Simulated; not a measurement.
# Al2La2O4H8, PBE: a self-consistent calculation at fixed positions

Program: an electronic-structure code (development build), plane waves with its own PAW datasets. The cell is a known structure type with other elements put in, at an estimated volume. It was generated, and needn't be a real material.

## Input

Lengths are in Å, energies in eV and positions fractional. Keys for the starting density, mixing and convergence are left out.

```yaml
crystal:
  lattice:
    - [5.43379, 0.0, 0.0]
    - [2.712722, 5.971028, 0.0]
    - [0.909035, 2.783821, 5.878532]
  atoms:
    - { symbol: Al, position: [0.25544, 0.12204, 0.23322] }
    - { symbol: Al, position: [0.74456, 0.87796, 0.76678] }
    - { symbol: La, position: [0.309, 0.378, 0.483] }
    - { symbol: La, position: [0.691, 0.622, 0.517] }
    - { symbol: O, position: [0.9858, 0.7182, 0.2951] }
    - { symbol: O, position: [0.0142, 0.2818, 0.7049] }
    - { symbol: O, position: [0.6131, 0.4807, 0.2914] }
    - { symbol: O, position: [0.3869, 0.5193, 0.7086] }
    - { symbol: H, position: [0.978946, 0.862133, 0.315071] }
    - { symbol: H, position: [0.021054, 0.137867, 0.684929] }
    - { symbol: H, position: [0.808113, 0.371732, 0.301509] }
    - { symbol: H, position: [0.191887, 0.628268, 0.698491] }
    - { symbol: H, position: [0.58352, 0.622471, 0.138905] }
    - { symbol: H, position: [0.41648, 0.377529, 0.861095] }
    - { symbol: H, position: [0.967163, 0.779301, 0.127484] }
    - { symbol: H, position: [0.032837, 0.220699, 0.872516] }
kpoints:
  mp_grid: { grid: [4, 4, 3], shift: [0.5, 0.0, 0.0] }
magnetization:
  spin_polarized: false
scf:
  occupations: { method: methfessel_paxton, width: 0.0494 }
  lower_state_search: "off"
hamiltonian:
  pseudopotentials: { kind: paw }
  xc: pbe
basis:
  ecutwfc: 420
```

## Result

- Free energy: -15961.0613 eV per cell, -997.5663 eV per atom (its zero depends on the PAW datasets)
- Energy extrapolated to zero smearing: -15961.0614 eV per cell
- Valence electrons: 60
- k-points at the start of the run: 24
- Spin: not polarised

Electrons near each atom are the smooth valence density's integral over a sphere (radii in Å: Al 1.40, La 1.40, O 0.95, H 0.66). The spheres may overlap, only waves up to 11 Å⁻¹ are summed, and the values aren't ionic charges.

| Atom | Electrons |
|---|---|
| Al 1 | 1.92 |
| Al 2 | 1.92 |
| La 3 | 8.91 |
| La 4 | 8.91 |
| O 5 | 6.18 |
| O 6 | 6.18 |
| O 7 | 6.16 |
| O 8 | 6.16 |
| H 9 | 0.97 |
| H 10 | 0.97 |
| H 11 | 0.99 |
| H 12 | 0.99 |
| H 13 | 0.97 |
| H 14 | 0.97 |
| H 15 | 0.97 |
| H 16 | 0.97 |

Long-wave Fourier components of the smooth valence density, as its integral over the cell times exp(-iG·r), in electrons:

| h k l | d, Å | Re | Im |
|---|---|---|---|
| 0 0 1 | 5.878 | -20.8 | 0.00 |
| 0 1 0 | 5.396 | -22.2 | 0.00 |
| 0 1 1 | 5.249 | 21.0 | 0.00 |
| 1 0 0 | 4.940 | -0.68 | 0.00 |
| 1 1 0 | 4.686 | -0.24 | 0.00 |
| 1 1 1 | 4.415 | 6.28 | 0.00 |
| 1 0 -1 | 3.889 | -2.88 | 0.00 |
| 1 0 1 | 3.683 | 8.46 | 0.00 |
| 0 1 -1 | 3.329 | 2.29 | 0.00 |
| 0 1 2 | 3.225 | 0.88 | 0.00 |
| 1 2 1 | 3.202 | -2.18 | 0.00 |
| 1 1 -1 | 3.200 | -1.42 | 0.00 |
| 1 -1 -1 | 3.112 | 8.97 | 0.00 |
| 1 -1 0 | 3.085 | 14.6 | 0.00 |

This state isn't known to be the ground state.
